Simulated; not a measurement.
# Ag2La2Sb4, RPBE: a self-consistent calculation at fixed positions

Program: an electronic-structure code (development build), plane waves with its own PAW datasets. The cell matches entry 1509437 of the Crystallography Open Database, at 1.033 times its volume per atom.

## Input

Lengths are in Å, energies in eV and positions fractional. Keys for the starting density, mixing and convergence are left out.

```yaml
crystal:
  lattice:
    - [4.40630558, 0.0, 0.0]
    - [0.0, 4.40630558, 0.0]
    - [0.0, 0.0, 10.90406476]
  atoms:
    - { symbol: Ag, position: [0.75, 0.25, 0.0] }
    - { symbol: Ag, position: [0.25, 0.75, 0.0] }
    - { symbol: La, position: [0.25, 0.25, 0.7651] }
    - { symbol: La, position: [0.75, 0.75, 0.2349] }
    - { symbol: Sb, position: [0.25, 0.25, 0.322] }
    - { symbol: Sb, position: [0.75, 0.75, 0.678] }
    - { symbol: Sb, position: [0.75, 0.25, 0.5] }
    - { symbol: Sb, position: [0.25, 0.75, 0.5] }
kpoints:
  mp_grid: { grid: [4, 4, 2], shift: [0.5, 0.5, 0.0] }
magnetization:
  spin_polarized: false
scf:
  occupations: { method: fermi_dirac }
  lower_state_search: "off"
hamiltonian:
  pseudopotentials: { kind: paw }
  xc: rpbe
basis:
  ecutwfc: 420
```

## Result

- Free energy: -53689.2186 eV per cell, -6711.1523 eV per atom (its zero depends on the PAW datasets)
- Energy extrapolated to zero smearing: -53689.1031 eV per cell
- Valence electrons: 120
- k-points at the start of the run: 6
- Spin: not polarised

Electrons near each atom are the smooth valence density's integral over a sphere (radii in Å: Ag 1.40, La 1.40, Sb 1.40). The spheres may overlap, only waves up to 11 Å⁻¹ are summed, and the values aren't ionic charges.

| Atom | Electrons |
|---|---|
| Ag 1 | 17.94 |
| Ag 2 | 17.94 |
| La 3 | 8.23 |
| La 4 | 8.23 |
| Sb 5 | 13.27 |
| Sb 6 | 13.27 |
| Sb 7 | 13.20 |
| Sb 8 | 13.20 |

Long-wave Fourier components of the smooth valence density, as its integral over the cell times exp(-iG·r), in electrons:

| h k l | d, Å | Re | Im |
|---|---|---|---|
| 0 0 1 | 10.904 | -2.39 | 0.00 |
| 0 0 2 | 5.452 | 27.4 | 0.00 |
| 0 1 1 | 4.085 | -7.79 | 0.00 |
| 0 1 -1 | 4.085 | 7.79 | 0.00 |
| 1 0 1 | 4.085 | -7.79 | 0.00 |
| 1 0 -1 | 4.085 | 7.79 | 0.00 |
| 0 0 3 | 3.635 | 25.3 | 0.00 |
| 0 1 2 | 3.427 | 17.2 | 0.00 |
| 0 1 -2 | 3.427 | -17.2 | 0.00 |
| 1 0 2 | 3.427 | 17.2 | 0.00 |
| 1 0 -2 | 3.427 | -17.2 | 0.00 |
| 1 1 0 | 3.116 | 17.5 | 0.00 |
| 1 -1 0 | 3.116 | -17.5 | 0.00 |
| 1 1 1 | 2.996 | 14.5 | 0.00 |

This state isn't known to be the ground state.
